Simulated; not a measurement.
# Ge2Ru2Yb, PBE +U: a self-consistent calculation at fixed positions

Program: an electronic-structure code (development build), plane waves with its own PAW datasets. The cell is strained, with displaced atoms. It was generated, and needn't be a real material.

## Input

Lengths are in Å, energies in eV and positions fractional. Keys for the starting density, mixing and convergence are left out.

```yaml
crystal:
  lattice:
    - [0.053155, 4.122141, 0.007698]
    - [4.210711, 0.053155, -0.139753]
    - [2.294247, 2.078708, -4.958447]
  atoms:
    - { symbol: Ge, position: [0.396778, 0.40333, 0.251987] }
    - { symbol: Ge, position: [0.653001, 0.625313, 0.714396] }
    - { symbol: Ru, position: [0.695651, 0.279991, 0.531038] }
    - { symbol: Ru, position: [0.174646, 0.78687, 0.524859] }
    - { symbol: Yb, position: [0.03082, 0.990313, 0.012839] }
kpoints:
  mp_grid: { grid: [5, 5, 4], shift: [0.0, 0.5, 0.5] }
magnetization:
  spin_polarized: true
scf:
  occupations: { method: fermi_dirac }
hamiltonian:
  pseudopotentials: { kind: paw }
  xc: pbe
  hubbard:
    projectors: all-electron-ortho-atomic
    sites: [{ species: Yb, l: f, u_eff: 3.67 }]
basis:
  ecutwfc: 420
```

## Result

- Free energy: -34141.7233 eV per cell, -6828.3447 eV per atom (its zero depends on the PAW datasets)
- Energy extrapolated to zero smearing: -34141.6693 eV per cell
- Valence electrons: 84
- k-points at the start of the run: 50
- Spin: collinear, with every site's spin moment under 0.01 μB

Electrons near each atom are the smooth valence density's integral over a sphere (radii in Å: Ge 1.40, Ru 1.40, Yb 1.40). The spheres may overlap, only waves up to 11 Å⁻¹ are summed, and the values aren't ionic charges.

| Atom | Electrons |
|---|---|
| Ge 1 | 13.46 |
| Ge 2 | 14.46 |
| Ru 3 | 15.67 |
| Ru 4 | 15.74 |
| Yb 5 | 22.16 |

Eigenvalues of the Hubbard occupation matrices (spin up; spin down):

- Yb 5 4f: 0.97 0.98 0.98 0.99 0.99 0.99 0.99; 0.97 0.98 0.98 0.99 0.99 0.99 0.99

Long-wave Fourier components of the smooth valence density, as its integral over the cell times exp(-iG·r), in electrons:

| h k l | d, Å | Re | Im |
|---|---|---|---|
| 0 0 1 | 4.884 | -8.41 | 2.68 |
| 0 1 1 | 3.957 | 6.77 | -0.53 |
| 1 0 0 | 3.804 | 4.78 | -0.66 |
| 1 0 1 | 3.790 | 2.17 | -4.82 |
| 0 1 0 | 3.771 | 2.40 | 2.55 |
| 1 1 1 | 2.981 | 15.6 | -6.61 |
| 1 -1 0 | 2.905 | 19.3 | -16.4 |
| 0 1 2 | 2.661 | 31.0 | 0.58 |
| 1 1 2 | 2.595 | 25.5 | -6.70 |
| 1 0 -1 | 2.561 | 27.6 | -5.75 |
| 1 -1 -1 | 2.553 | 22.1 | 9.82 |
| 1 0 2 | 2.549 | 30.3 | -4.25 |
| 1 1 0 | 2.497 | 31.1 | 0.92 |
| 0 1 -1 | 2.495 | 26.1 | -0.35 |

This state isn't known to be the ground state.
